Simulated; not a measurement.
# Sm2P2, PBE: a self-consistent calculation at fixed positions

Program: an electronic-structure code (development build), plane waves with its own PAW datasets. The cell is a known structure type with other elements put in, at an estimated volume. It was generated, and needn't be a real material.

## Input

Lengths are in Å, energies in eV and positions fractional. Keys for the starting density, mixing and convergence are left out.

```yaml
crystal:
  lattice:
    - [5.8401598, 2.9200799, 2.9200799]
    - [2.9200799, 5.8401598, 2.9200799]
    - [2.9200799, 2.9200799, 5.8401598]
  atoms:
    - { symbol: Sm, position: [0.0, 0.0, 0.0], spin: 5.0 }
    - { symbol: Sm, position: [0.5, 0.5, 0.5], spin: -5.0 }
    - { symbol: P, position: [0.25, 0.25, 0.25] }
    - { symbol: P, position: [0.75, 0.75, 0.75] }
kpoints:
  mp_grid: { grid: [5, 5, 5], shift: [0.0, 0.0, 0.0] }
magnetization:
  spin_polarized: true
scf:
  occupations: { method: fermi_dirac }
hamiltonian:
  pseudopotentials: { kind: paw }
  xc: pbe
basis:
  ecutwfc: 420
```

## Result

- Free energy: -18005.6580 eV per cell, -4501.4145 eV per atom (its zero depends on the PAW datasets)
- Energy extrapolated to zero smearing: -18005.4364 eV per cell
- Valence electrons: 42
- k-points at the start of the run: 19
- Spin: collinear
- Total spin moment of the cell: about 0.0 μB

Electrons near each atom are the smooth valence density's integral over a sphere (radii in Å: Sm 1.40, P 1.39). The spheres may overlap, only waves up to 11 Å⁻¹ are summed, and the values aren't ionic charges. The spin moments are the program's own, from other spheres that don't overlap.

| Atom | Electrons | Spin moment, μB |
|---|---|---|
| Sm 1 | 13.69 | 5.34 |
| Sm 2 | 13.69 | -5.34 |
| P 3 | 4.52 | 0.00 |
| P 4 | 4.52 | 0.00 |

Long-wave Fourier components of the smooth valence density, as its integral over the cell times exp(-iG·r), in electrons:

| h k l | d, Å | Re | Im |
|---|---|---|---|
| 0 1 1 | 3.372 | 14.6 | 0.00 |
| 1 0 1 | 3.372 | 14.6 | 0.00 |
| 1 1 0 | 3.372 | 14.6 | 0.00 |
| 2 2 2 | 3.372 | 14.6 | 0.00 |
| 1 1 2 | 2.920 | 20.3 | 0.00 |
| 1 2 1 | 2.920 | 20.3 | 0.00 |
| 2 1 1 | 2.920 | 20.3 | 0.00 |
| 0 1 -1 | 2.065 | 11.6 | 0.00 |
| 1 0 -1 | 2.065 | 11.6 | 0.00 |
| 1 -1 0 | 2.065 | 11.6 | 0.00 |
| 3 2 3 | 2.065 | 11.6 | 0.00 |
| 2 3 3 | 2.065 | 11.6 | 0.00 |
| 3 3 2 | 2.065 | 11.6 | 0.00 |
| 3 2 1 | 1.761 | 8.06 | 0.00 |

This state isn't known to be the ground state. An open f shell has many self-consistent states, and a run often ends in a higher one.
